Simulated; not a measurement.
# Cu2W4, PBE +U with spin-orbit coupling: a self-consistent calculation at fixed positions

Program: an electronic-structure code (development build), plane waves with its own PAW datasets. The cell is a known structure type with other elements put in, at an estimated volume. It was generated, and needn't be a real material.

## Input

Lengths are in Å, energies in eV and positions fractional. Keys for the starting density, mixing and convergence are left out.

```yaml
crystal:
  lattice:
    - [5.27470879, 0.0, 0.0]
    - [0.0, 5.27470879, 0.0]
    - [0.0, 0.0, 3.49253732]
  atoms:
    - { symbol: Cu, position: [0.0, 0.0, 0.0], spin: 1, spin_axis: [0.0, 0.0, 1.0] }
    - { symbol: Cu, position: [0.5, 0.5, 0.5], spin: 1, spin_axis: [0.0, 0.0, 1.0] }
    - { symbol: W, position: [0.3051, 0.3051, 0.0], spin: 1, spin_axis: [0.0, 0.0, 1.0] }
    - { symbol: W, position: [0.1949, 0.8051, 0.5], spin: 1, spin_axis: [0.0, 0.0, 1.0] }
    - { symbol: W, position: [0.6949, 0.6949, 0.0], spin: 1, spin_axis: [0.0, 0.0, 1.0] }
    - { symbol: W, position: [0.8051, 0.1949, 0.5], spin: 1, spin_axis: [0.0, 0.0, 1.0] }
kpoints:
  mp_grid: { grid: [4, 4, 5], shift: [0.0, 0.0, 0.0] }
magnetization:
  noncollinear: true
  spin_orbit: true
scf:
  occupations: { method: fermi_dirac }
hamiltonian:
  pseudopotentials: { kind: paw_fr }
  xc: pbe
  hubbard:
    projectors: all-electron-ortho-atomic
    sites:
      - { species: Cu, l: d, u_eff: 4.23 }
      - { species: W, l: d, u_eff: 0.98 }
basis:
  ecutwfc: 420
```

## Result

- Free energy: -54870.3420 eV per cell, -9145.0570 eV per atom (its zero depends on the PAW datasets)
- Energy extrapolated to zero smearing: -54870.2669 eV per cell
- Valence electrons: 94
- k-points at the start of the run: 18
- Spin: spinor wavefunctions, with every site's spin moment under 0.01 μB

Electrons near each atom are the smooth valence density's integral over a sphere (radii in Å: Cu 1.40, W 1.40). The spheres may overlap, only waves up to 11 Å⁻¹ are summed, and the values aren't ionic charges.

| Atom | Electrons |
|---|---|
| Cu 1 | 20.39 |
| Cu 2 | 20.39 |
| W 3 | 12.40 |
| W 4 | 12.40 |
| W 5 | 12.40 |
| W 6 | 12.40 |

Eigenvalues of the Hubbard occupation matrices (spin and orbital together):

- Cu 1 3d: 0.93 0.93 0.94 0.94 0.96 0.96 0.97 0.97 0.97 0.97
- Cu 2 3d: 0.93 0.93 0.94 0.94 0.96 0.96 0.97 0.97 0.97 0.97
- W 3 5d: 0.39 0.39 0.44 0.44 0.50 0.50 0.60 0.60 0.62 0.62
- W 4 5d: 0.39 0.39 0.44 0.44 0.50 0.50 0.60 0.60 0.62 0.62
- W 5 5d: 0.39 0.39 0.44 0.44 0.50 0.50 0.60 0.60 0.62 0.62
- W 6 5d: 0.39 0.39 0.44 0.44 0.50 0.50 0.60 0.60 0.62 0.62

Long-wave Fourier components of the smooth valence density, as its integral over the cell times exp(-iG·r), in electrons:

| h k l | d, Å | Re | Im |
|---|---|---|---|
| 1 1 0 | 3.730 | 35.9 | 0.00 |
| 1 -1 0 | 3.730 | 35.9 | 0.00 |
| 0 1 1 | 2.912 | 19.2 | 0.00 |
| 0 1 -1 | 2.912 | 19.2 | 0.00 |
| 1 0 1 | 2.912 | 19.2 | 0.00 |
| 1 0 -1 | 2.912 | 19.2 | 0.00 |
| 0 2 0 | 2.637 | 8.41 | 0.00 |
| 2 0 0 | 2.637 | 8.41 | 0.00 |
| 1 1 1 | 2.549 | -20.7 | 0.00 |
| 1 1 -1 | 2.549 | -20.7 | 0.00 |
| 1 -1 1 | 2.549 | 20.7 | 0.00 |
| 1 -1 -1 | 2.549 | 20.7 | 0.00 |
| 1 2 0 | 2.359 | 12.5 | 0.00 |
| 1 -2 0 | 2.359 | -12.5 | 0.00 |

This state isn't known to be the ground state.
